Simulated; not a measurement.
# MnZrF6, r2SCAN: a self-consistent calculation at fixed positions

Program: an electronic-structure code (development build), plane waves with its own PAW datasets. The cell is a known structure type with other elements put in, at an estimated volume. It was generated, and needn't be a real material.

## Input

Lengths are in Å, energies in eV and positions fractional. Keys for the starting density, mixing and convergence are left out.

```yaml
crystal:
  lattice:
    - [0.0, 3.99254249, 3.99254249]
    - [3.99254249, 0.0, 3.99254249]
    - [3.99254249, 3.99254249, 0.0]
  atoms:
    - { symbol: Mn, position: [0.0, 0.0, 0.0] }
    - { symbol: Zr, position: [0.5, 0.5, 0.5] }
    - { symbol: F, position: [0.748, 0.252, 0.252] }
    - { symbol: F, position: [0.252, 0.748, 0.252] }
    - { symbol: F, position: [0.252, 0.748, 0.748] }
    - { symbol: F, position: [0.748, 0.252, 0.748] }
    - { symbol: F, position: [0.252, 0.252, 0.748] }
    - { symbol: F, position: [0.748, 0.748, 0.252] }
kpoints:
  mp_grid: { grid: [4, 4, 4], shift: [0.0, 0.0, 0.0] }
magnetization:
  spin_polarized: false
scf:
  occupations: { method: gaussian, width: 0.0106 }
  lower_state_search: "off"
hamiltonian:
  pseudopotentials: { kind: paw }
  xc: r2scan
basis:
  ecutwfc: 500
```

## Result

- Free energy: -12965.1700 eV per cell, -1620.6462 eV per atom (its zero depends on the PAW datasets)
- Energy extrapolated to zero smearing: -12965.1679 eV per cell
- Valence electrons: 69
- k-points at the start of the run: 8
- Spin: not polarised

Electrons near each atom are the smooth valence density's integral over a sphere (radii in Å: Mn 1.40, Zr 1.40, F 0.96). The spheres may overlap, only waves up to 11 Å⁻¹ are summed, and the values aren't ionic charges.

| Atom | Electrons |
|---|---|
| Mn 1 | 14.64 |
| Zr 2 | 10.65 |
| F 3 | 6.79 |
| F 4 | 6.79 |
| F 5 | 6.79 |
| F 6 | 6.79 |
| F 7 | 6.79 |
| F 8 | 6.79 |

Long-wave Fourier components of the smooth valence density, as its integral over the cell times exp(-iG·r), in electrons:

| h k l | d, Å | Re | Im |
|---|---|---|---|
| 0 0 1 | 4.610 | 3.70 | 0.00 |
| 0 1 0 | 4.610 | 3.70 | 0.00 |
| 1 0 0 | 4.610 | 3.70 | 0.00 |
| 1 1 1 | 4.610 | 3.70 | 0.00 |
| 0 1 1 | 3.993 | 31.5 | 0.00 |
| 1 0 1 | 3.993 | 31.5 | 0.00 |
| 1 1 0 | 3.993 | 31.5 | 0.00 |
| 1 2 1 | 2.823 | 4.72 | 0.00 |
| 2 1 1 | 2.823 | 4.72 | 0.00 |
| 0 1 -1 | 2.823 | 4.72 | 0.00 |
| 1 0 -1 | 2.823 | 4.72 | 0.00 |
| 1 1 2 | 2.823 | 4.72 | 0.00 |
| 1 -1 0 | 2.823 | 4.72 | 0.00 |
| 0 1 2 | 2.408 | 4.64 | 0.00 |

This state isn't known to be the ground state.
